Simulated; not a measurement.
# Tb2S4Rb2, r2SCAN: a self-consistent calculation at fixed positions

Program: an electronic-structure code (development build), plane waves with its own PAW datasets. The cell is disordered. It was generated, and needn't be a real material.

## Input

Lengths are in Å, energies in eV and positions fractional. Keys for the starting density, mixing and convergence are left out.

```yaml
crystal:
  lattice:
    - [7.132384, -0.039749, -0.673476]
    - [0.011059, 5.032647, 0.328843]
    - [-0.518379, 0.215801, 6.478612]
  atoms:
    - { symbol: Tb, position: [0.352721, 0.149532, 0.015814] }
    - { symbol: Tb, position: [0.478519, 0.698695, 0.71589] }
    - { symbol: S, position: [0.021968, 0.808811, 0.96352] }
    - { symbol: S, position: [0.357448, 0.420821, 0.369277] }
    - { symbol: S, position: [0.805816, 0.344776, 0.820323] }
    - { symbol: S, position: [0.612537, 0.099955, 0.437427] }
    - { symbol: Rb, position: [0.728197, 0.622376, 0.234465] }
    - { symbol: Rb, position: [0.050288, 0.083754, 0.529789] }
kpoints:
  mp_grid: { grid: [3, 4, 3], shift: [0.0, 0.5, 0.0] }
magnetization:
  spin_polarized: false
scf:
  occupations: { method: fermi_dirac }
hamiltonian:
  pseudopotentials: { kind: paw }
  xc: r2scan
basis:
  ecutwfc: 500
```

## Result

- Free energy: -30086.6777 eV per cell, -3760.8347 eV per atom (its zero depends on the PAW datasets)
- Energy extrapolated to zero smearing: -30086.4409 eV per cell
- Valence electrons: 80
- k-points at the start of the run: 18
- Spin: not polarised

Electrons near each atom are the smooth valence density's integral over a sphere (radii in Å: Tb 1.40, S 1.32, Rb 1.40). The spheres may overlap, only waves up to 11 Å⁻¹ are summed, and the values aren't ionic charges.

| Atom | Electrons |
|---|---|
| Tb 1 | 16.78 |
| Tb 2 | 16.81 |
| S 3 | 5.14 |
| S 4 | 5.32 |
| S 5 | 5.13 |
| S 6 | 5.32 |
| Rb 7 | 7.54 |
| Rb 8 | 7.52 |

Long-wave Fourier components of the smooth valence density, as its integral over the cell times exp(-iG·r), in electrons:

| h k l | d, Å | Re | Im |
|---|---|---|---|
| 1 0 0 | 7.056 | -20.9 | -6.95 |
| 0 0 1 | 6.374 | 5.56 | 8.66 |
| 1 0 -1 | 5.199 | -3.90 | -2.36 |
| 0 1 0 | 5.019 | 3.91 | -0.92 |
| 1 0 1 | 4.369 | 0.36 | -13.8 |
| 0 1 1 | 4.145 | -6.00 | -5.87 |
| 1 1 0 | 4.105 | -3.19 | -13.3 |
| 1 -1 0 | 4.075 | 13.3 | -4.96 |
| 0 1 -1 | 3.768 | 13.3 | -4.71 |
| 1 -1 -1 | 3.752 | 13.6 | -17.1 |
| 2 0 0 | 3.528 | 8.54 | 12.7 |
| 1 1 -1 | 3.484 | -28.1 | -10.0 |
| 1 1 1 | 3.419 | -1.23 | 14.7 |
| 2 0 -1 | 3.341 | -4.90 | -1.61 |

This state isn't known to be the ground state.
